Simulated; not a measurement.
# BaTiO3, HSE06: a self-consistent calculation at fixed positions

Program: an electronic-structure code (development build), plane waves with its own PAW datasets. The cell matches entry 9014743 of the Crystallography Open Database, at 1.035 times its volume per atom.

## Input

Lengths are in Å, energies in eV and positions fractional. Keys for the starting density, mixing and convergence are left out.

```yaml
crystal:
  lattice:
    - [4.05007317, 0.0, 0.0]
    - [0.01138059, 4.05005294, 0.0]
    - [0.01138059, 0.01135024, 4.05004282]
  atoms:
    - { symbol: Ba, position: [0.0, 0.0, 0.0] }
    - { symbol: Ti, position: [0.4872, 0.4872, 0.4872] }
    - { symbol: O, position: [0.5109, 0.5109, 0.0193] }
    - { symbol: O, position: [0.0193, 0.5109, 0.5109] }
    - { symbol: O, position: [0.5109, 0.0193, 0.5109] }
kpoints:
  mp_grid: { grid: [2, 2, 2], shift: [0, 0, 0] }
magnetization:
  spin_polarized: false
scf:
  occupations: { method: fermi_dirac }
hamiltonian:
  pseudopotentials: { kind: paw }
  xc: hse06
basis:
  ecutwfc: 420
```

## Result

The hybrid ran on the mesh above. Its free energy and density were then corrected to a 5×5×5 mesh, by adding the change that a PBE run showed between the two meshes.

- Free energy: -10163.4838 eV per cell, -2032.6968 eV per atom (its zero depends on the PAW datasets)
- Valence electrons: 40
- k-points at the start of the run: 4
- Spin: not polarised

Electrons near each atom are the smooth valence density's integral over a sphere (radii in Å: Ba 1.40, Ti 1.40, O 0.95). The spheres may overlap, only waves up to 11 Å⁻¹ are summed, and the values aren't ionic charges.

| Atom | Electrons |
|---|---|
| Ba 1 | 7.41 |
| Ti 2 | 11.63 |
| O 3 | 5.74 |
| O 4 | 5.74 |
| O 5 | 5.74 |

Long-wave Fourier components of the smooth valence density, as its integral over the cell times exp(-iG·r), in electrons:

| h k l | d, Å | Re | Im |
|---|---|---|---|
| 0 0 1 | 4.050 | -8.48 | -0.63 |
| 1 0 0 | 4.050 | -8.48 | -0.63 |
| 0 1 0 | 4.050 | -8.48 | -0.63 |
| 0 1 1 | 2.868 | 5.58 | 2.21 |
| 1 0 1 | 2.868 | 5.58 | 2.21 |
| 1 1 0 | 2.868 | 5.58 | 2.21 |
| 1 0 -1 | 2.860 | 5.53 | 0.00 |
| 0 1 -1 | 2.860 | 5.53 | 0.00 |
| 1 -1 0 | 2.860 | 5.53 | 0.00 |
| 1 1 1 | 2.345 | 7.10 | -4.27 |
| 1 -1 1 | 2.336 | 7.23 | -1.43 |
| 1 -1 -1 | 2.336 | 7.23 | 1.43 |
| 1 1 -1 | 2.336 | 7.23 | -1.43 |
| 0 0 2 | 2.025 | 14.9 | -0.85 |

This state isn't known to be the ground state.
